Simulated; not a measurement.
# Tl2CdNGe4, PBE: a self-consistent calculation at fixed positions

Program: an electronic-structure code (development build), plane waves with its own PAW datasets. The cell is a known structure type with other elements put in, then strained and with its atoms displaced. It was generated, and needn't be a real material.

## Input

Lengths are in Å, energies in eV and positions fractional. Keys for the starting density, mixing and convergence are left out.

```yaml
crystal:
  lattice:
    - [-3.851097, 3.694151, 3.213608]
    - [3.825684, -3.564132, 3.029516]
    - [3.80274, 3.515775, -3.059616]
  atoms:
    - { symbol: Tl, position: [0.502589, 0.001209, 0.504885] }
    - { symbol: Tl, position: [0.006894, 0.496451, 0.498387] }
    - { symbol: Cd, position: [0.511782, 0.503335, 0.016469] }
    - { symbol: "N", position: [0.009033, 0.005133, 0.005639] }
    - { symbol: Ge, position: [0.943341, 0.955944, 0.348368] }
    - { symbol: Ge, position: [0.056748, 0.407976, 0.003448] }
    - { symbol: Ge, position: [0.612003, 0.61347, 0.644548] }
    - { symbol: Ge, position: [0.402436, 0.044721, 0.998483] }
kpoints:
  mp_grid: { grid: [4, 4, 4], shift: [0.0, 0.5, 0.0] }
magnetization:
  spin_polarized: false
scf:
  occupations: { method: fermi_dirac }
  lower_state_search: "off"
hamiltonian:
  pseudopotentials: { kind: paw }
  xc: pbe
basis:
  ecutwfc: 420
```

## Result

- Free energy: -48701.7989 eV per cell, -6087.7249 eV per atom (its zero depends on the PAW datasets)
- Energy extrapolated to zero smearing: -48701.7486 eV per cell
- Valence electrons: 107
- k-points at the start of the run: 32
- Spin: not polarised

Electrons near each atom are the smooth valence density's integral over a sphere (radii in Å: Tl 1.40, Cd 1.40, N 1.02, Ge 1.40). The spheres may overlap, only waves up to 11 Å⁻¹ are summed, and the values aren't ionic charges.

| Atom | Electrons |
|---|---|
| Tl 1 | 11.31 |
| Tl 2 | 11.33 |
| Cd 3 | 19.03 |
| N 4 | 4.53 |
| Ge 5 | 12.72 |
| Ge 6 | 12.67 |
| Ge 7 | 12.65 |
| Ge 8 | 12.68 |

Long-wave Fourier components of the smooth valence density, as its integral over the cell times exp(-iG·r), in electrons:

| h k l | d, Å | Re | Im |
|---|---|---|---|
| 1 -1 0 | 5.271 | 10.5 | 1.10 |
| 0 0 1 | 5.205 | 10.7 | -2.19 |
| 1 0 -1 | 4.847 | -9.29 | -1.47 |
| 1 0 0 | 4.818 | -9.02 | 1.56 |
| 0 1 0 | 4.811 | -8.63 | 1.14 |
| 0 1 -1 | 4.621 | -8.42 | -1.82 |
| 1 -1 -1 | 3.814 | 9.36 | 0.25 |
| 1 -1 1 | 3.602 | 10.3 | -3.81 |
| 1 1 -1 | 3.119 | -5.07 | 2.13 |
| 2 -1 -1 | 3.011 | -11.2 | 24.9 |
| 0 1 1 | 2.970 | -12.4 | -24.2 |
| 2 -1 0 | 2.950 | -10.5 | 30.7 |
| 1 -2 0 | 2.945 | -10.8 | -26.5 |
| 1 0 -2 | 2.938 | -12.6 | -28.7 |

This state isn't known to be the ground state.
